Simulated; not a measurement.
# SnI3Ni, a composed functional: a self-consistent calculation at fixed positions

Program: an electronic-structure code (development build), plane waves with its own PAW datasets. The cell is a known structure type with other elements put in, at an estimated volume. It was generated, and needn't be a real material.

## Input

Lengths are in Å, energies in eV and positions fractional. Keys for the starting density, mixing and convergence are left out.

```yaml
crystal:
  lattice:
    - [6.345, 0.0, 0.0]
    - [0.0, 6.345, 0.0]
    - [0.0, 0.0, 6.345]
  atoms:
    - { symbol: Sn, position: [0.5, 0.5, 0.5] }
    - { symbol: I, position: [0.0, 0.5, 0.5] }
    - { symbol: I, position: [0.5, 0.0, 0.5] }
    - { symbol: I, position: [0.5, 0.5, 0.0] }
    - { symbol: Ni, position: [0.0, 0.0, 0.0] }
kpoints:
  mp_grid: { grid: [3, 3, 3], shift: [0.0, 0.0, 0.0] }
magnetization:
  spin_polarized: false
scf:
  occupations: { method: gaussian, width: 0.0418 }
  lower_state_search: "off"
hamiltonian:
  pseudopotentials: { kind: paw }
  xc: { exchange: { rpw86: 0.77, b88: 0.23 }, correlation: pbe }
basis:
  ecutwfc: 420
```

## Result

- Free energy: -34602.4297 eV per cell, -6920.4859 eV per atom (its zero depends on the PAW datasets)
- Energy extrapolated to zero smearing: -34602.4078 eV per cell
- Valence electrons: 83
- k-points at the start of the run: 4
- Spin: not polarised

Electrons near each atom are the smooth valence density's integral over a sphere (radii in Å: Sn 1.40, I 1.40, Ni 1.38). The spheres may overlap, only waves up to 11 Å⁻¹ are summed, and the values aren't ionic charges.

| Atom | Electrons |
|---|---|
| Sn 1 | 11.98 |
| I 2 | 15.03 |
| I 3 | 15.03 |
| I 4 | 15.03 |
| Ni 5 | 16.64 |

Long-wave Fourier components of the smooth valence density, as its integral over the cell times exp(-iG·r), in electrons:

| h k l | d, Å | Re | Im |
|---|---|---|---|
| 0 0 1 | 6.345 | -10.3 | 0.00 |
| 0 1 0 | 6.345 | -10.3 | 0.00 |
| 1 0 0 | 6.345 | -10.3 | 0.00 |
| 0 1 1 | 4.487 | 12.7 | 0.00 |
| 0 1 -1 | 4.487 | 12.7 | 0.00 |
| 1 0 1 | 4.487 | 12.7 | 0.00 |
| 1 0 -1 | 4.487 | 12.7 | 0.00 |
| 1 1 0 | 4.487 | 12.7 | 0.00 |
| 1 -1 0 | 4.487 | 12.7 | 0.00 |
| 1 1 1 | 3.663 | 40.5 | 0.00 |
| 1 1 -1 | 3.663 | 40.5 | 0.00 |
| 1 -1 1 | 3.663 | 40.5 | 0.00 |
| 1 -1 -1 | 3.663 | 40.5 | 0.00 |
| 0 0 2 | 3.172 | 54.1 | 0.00 |

This state isn't known to be the ground state.
